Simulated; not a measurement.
# Al4CdSn2Ni, PBE: a self-consistent calculation at fixed positions

Program: an electronic-structure code (development build), plane waves with its own PAW datasets. The cell is a crystal's, with a point defect. It was generated, and needn't be a real material.

## Input

Lengths are in Å, energies in eV and positions fractional. Keys for the starting density, mixing and convergence are left out.

```yaml
crystal:
  lattice:
    - [0.017989, 4.076084, -0.044099]
    - [4.140668, 0.017989, 0.020707]
    - [2.030889, 2.150196, -9.410131]
  atoms:
    - { symbol: Al, position: [0.024132, 0.501407, 0.867426] }
    - { symbol: Al, position: [0.545568, 0.065172, 0.87714] }
    - { symbol: Al, position: [0.982185, 0.394812, 0.113722] }
    - { symbol: Al, position: [0.452516, 0.977192, 0.130831] }
    - { symbol: Cd, position: [0.108317, 0.136449, 0.646852] }
    - { symbol: Sn, position: [0.263075, 0.372064, 0.314795] }
    - { symbol: Sn, position: [0.675169, 0.654534, 0.672496] }
    - { symbol: Ni, position: [0.910062, 0.869169, 0.017552] }
kpoints:
  mp_grid: { grid: [5, 5, 2], shift: [0.5, 0.5, 0.5] }
magnetization:
  spin_polarized: false
scf:
  occupations: { method: fermi_dirac }
  lower_state_search: "off"
hamiltonian:
  pseudopotentials: { kind: paw }
  xc: pbe
basis:
  ecutwfc: 420
```

## Result

- Free energy: -28289.6069 eV per cell, -3536.2009 eV per atom (its zero depends on the PAW datasets)
- Energy extrapolated to zero smearing: -28289.5482 eV per cell
- Valence electrons: 78
- k-points at the start of the run: 25
- Spin: not polarised

Electrons near each atom are the smooth valence density's integral over a sphere (radii in Å: Al 1.40, Cd 1.40, Sn 1.40, Ni 1.38). The spheres may overlap, only waves up to 11 Å⁻¹ are summed, and the values aren't ionic charges.

| Atom | Electrons |
|---|---|
| Al 1 | 2.45 |
| Al 2 | 2.39 |
| Al 3 | 2.76 |
| Al 4 | 2.69 |
| Cd 5 | 18.89 |
| Sn 6 | 12.32 |
| Sn 7 | 12.48 |
| Ni 8 | 18.37 |

Long-wave Fourier components of the smooth valence density, as its integral over the cell times exp(-iG·r), in electrons:

| h k l | d, Å | Re | Im |
|---|---|---|---|
| 0 0 1 | 9.396 | 1.75 | 12.9 |
| 0 0 2 | 4.698 | -2.47 | -20.7 |
| 0 1 0 | 4.052 | 8.20 | -0.59 |
| 0 1 1 | 4.035 | 6.35 | 24.6 |
| 1 0 1 | 4.001 | -0.55 | 19.1 |
| 1 0 0 | 3.965 | 19.8 | -2.69 |
| 0 1 -1 | 3.471 | 11.7 | 8.29 |
| 1 0 2 | 3.451 | 17.7 | 1.07 |
| 0 1 2 | 3.438 | 16.8 | 1.65 |
| 1 0 -1 | 3.382 | 15.0 | 8.18 |
| 0 0 3 | 3.132 | 40.7 | 2.33 |
| 1 1 1 | 2.917 | 27.9 | 23.5 |
| 1 -1 0 | 2.892 | 38.2 | 3.07 |
| 0 1 -2 | 2.797 | 10.5 | 22.7 |

This state isn't known to be the ground state.
